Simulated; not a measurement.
# F2AgCr, HSE06: a self-consistent calculation at fixed positions

Program: an electronic-structure code (development build), plane waves with its own PAW datasets. The cell is a known structure type with other elements put in, then strained and with its atoms displaced. It was generated, and needn't be a real material.

## Input

Lengths are in Å, energies in eV and positions fractional. Keys for the starting density, mixing and convergence are left out.

```yaml
crystal:
  lattice:
    - [1.496263, 2.677121, -0.005826]
    - [-1.516189, 2.688625, 0.010594]
    - [-0.027262, -1.782894, 6.249185]
  atoms:
    - { symbol: F, position: [0.128133, 0.116766, 0.39509], spin: 0.0 }
    - { symbol: F, position: [0.87704, 0.904481, 0.608018], spin: 0.0 }
    - { symbol: Ag, position: [0.007897, 0.031048, 0.036973], spin: 0.0 }
    - { symbol: Cr, position: [0.487953, 0.50304, 0.484426], spin: 3.0 }
kpoints:
  mp_grid: { grid: [4, 4, 2], shift: [0, 0, 0] }
magnetization:
  spin_polarized: true
scf:
  occupations: { method: methfessel_paxton, width: 0.1251 }
hamiltonian:
  pseudopotentials: { kind: paw }
  xc: hse06
basis:
  ecutwfc: 420
```

## Result

The hybrid ran on the mesh above. Its free energy and density were then corrected to a 7×7×3 mesh, by adding the change that a PBE run showed between the two meshes.

- Free energy: -12585.3411 eV per cell, -3146.3353 eV per atom (its zero depends on the PAW datasets)
- Valence electrons: 47
- k-points at the start of the run: 20
- Spin: collinear
- Total spin moment of the cell: about 4.1 μB

Electrons near each atom are the smooth valence density's integral over a sphere (radii in Å: F 0.96, Ag 1.40, Cr 1.40). The spheres may overlap, only waves up to 11 Å⁻¹ are summed, and the values aren't ionic charges. The spin moments are the program's own, from other spheres that don't overlap.

| Atom | Electrons | Spin moment, μB |
|---|---|---|
| F 1 | 7.02 | 0.08 |
| F 2 | 6.93 | 0.06 |
| Ag 3 | 18.01 | 0.01 |
| Cr 4 | 14.96 | 2.82 |

Long-wave Fourier components of the smooth valence density, as its integral over the cell times exp(-iG·r), in electrons:

| h k l | d, Å | Re | Im |
|---|---|---|---|
| 0 0 1 | 6.250 | -6.04 | -5.04 |
| 0 0 2 | 3.125 | 23.8 | -4.06 |
| 1 1 -1 | 2.655 | 8.15 | -0.18 |
| 0 1 0 | 2.613 | 10.5 | -2.56 |
| 1 0 0 | 2.590 | 9.82 | -1.32 |
| 1 1 0 | 2.580 | 20.5 | -2.31 |
| 0 1 -1 | 2.530 | 17.1 | -0.47 |
| 1 0 -1 | 2.527 | 18.1 | 1.80 |
| 1 1 -2 | 2.327 | 8.95 | 1.65 |
| 0 1 1 | 2.307 | 7.61 | -2.82 |
| 1 0 1 | 2.278 | 7.98 | -1.17 |
| 1 1 1 | 2.184 | -5.06 | -4.88 |
| 1 0 -2 | 2.155 | -3.44 | 4.62 |
| 0 1 -2 | 2.146 | -1.95 | 4.21 |

This state isn't known to be the ground state. A hybrid can settle in a wrong state on a partly filled d or f shell, so these values are doubtful.
